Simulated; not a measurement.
# NF3, PBE: a self-consistent calculation at fixed positions

Program: an electronic-structure code (development build), plane waves with its own PAW datasets. The system is an isolated atom, molecule or cluster in a periodic box.

## Input

Lengths are in Å, energies in eV and positions fractional. Keys for the starting density, mixing and convergence are left out.

```yaml
crystal:
  lattice:
    - [13.652445, 0.0, 0.0]
    - [0.0, 12.84328, 0.0]
    - [0.0, 0.0, 13.561408]
  atoms:
    - { symbol: "N", position: [0.489881475, 0.492478644, 0.504459385] }
    - { symbol: F, position: [0.567390844, 0.459864837, 0.492769622] }
    - { symbol: F, position: [0.462851191, 0.540135163, 0.56448676] }
    - { symbol: F, position: [0.432609156, 0.485951976, 0.43551324] }
kpoints:
  mp_grid: { grid: [1, 1, 1], shift: [0.0, 0.0, 0.0] }
magnetization:
  spin_polarized: false
scf:
  occupations: { method: fermi_dirac, width: 0.0105 }
  lower_state_search: "off"
hamiltonian:
  pseudopotentials: { kind: paw }
  xc: pbe
basis:
  ecutwfc: 420
```

## Result

- Free energy: -2794.4327 eV per cell, -698.6082 eV per atom (its zero depends on the PAW datasets)
- Energy extrapolated to zero smearing: -2794.4327 eV per cell
- Valence electrons: 26
- k-points at the start of the run: 1
- Spin: not polarised

Electrons near each atom are the smooth valence density's integral over a sphere (radii in Å: N 1.02, F 0.96). The spheres may overlap, only waves up to 11 Å⁻¹ are summed, and the values aren't ionic charges.

| Atom | Electrons |
|---|---|
| N 1 | 8.79 |
| F 2 | 7.26 |
| F 3 | 7.46 |
| F 4 | 7.11 |

Long-wave Fourier components of the smooth valence density, as its integral over the cell times exp(-iG·r), in electrons:

| h k l | d, Å | Re | Im |
|---|---|---|---|
| 1 0 0 | 13.652 | -24.2 | -1.93 |
| 0 0 1 | 13.561 | -24.4 | -0.21 |
| 0 1 0 | 12.843 | -25.1 | -0.85 |
| 1 0 1 | 9.621 | 22.3 | 1.56 |
| 1 0 -1 | 9.621 | 23.0 | 1.54 |
| 1 1 0 | 9.355 | 24.1 | 2.61 |
| 1 -1 0 | 9.355 | 22.4 | 1.24 |
| 0 1 1 | 9.325 | 22.6 | 1.21 |
| 0 1 -1 | 9.325 | 24.5 | 0.66 |
| 1 1 1 | 7.700 | -21.4 | -2.17 |
| 1 1 -1 | 7.700 | -24.0 | -2.45 |
| 1 -1 1 | 7.700 | -21.6 | -1.08 |
| 1 -1 -1 | 7.700 | -20.5 | -0.49 |
| 2 0 0 | 6.826 | 19.1 | 3.61 |

This state isn't known to be the ground state.
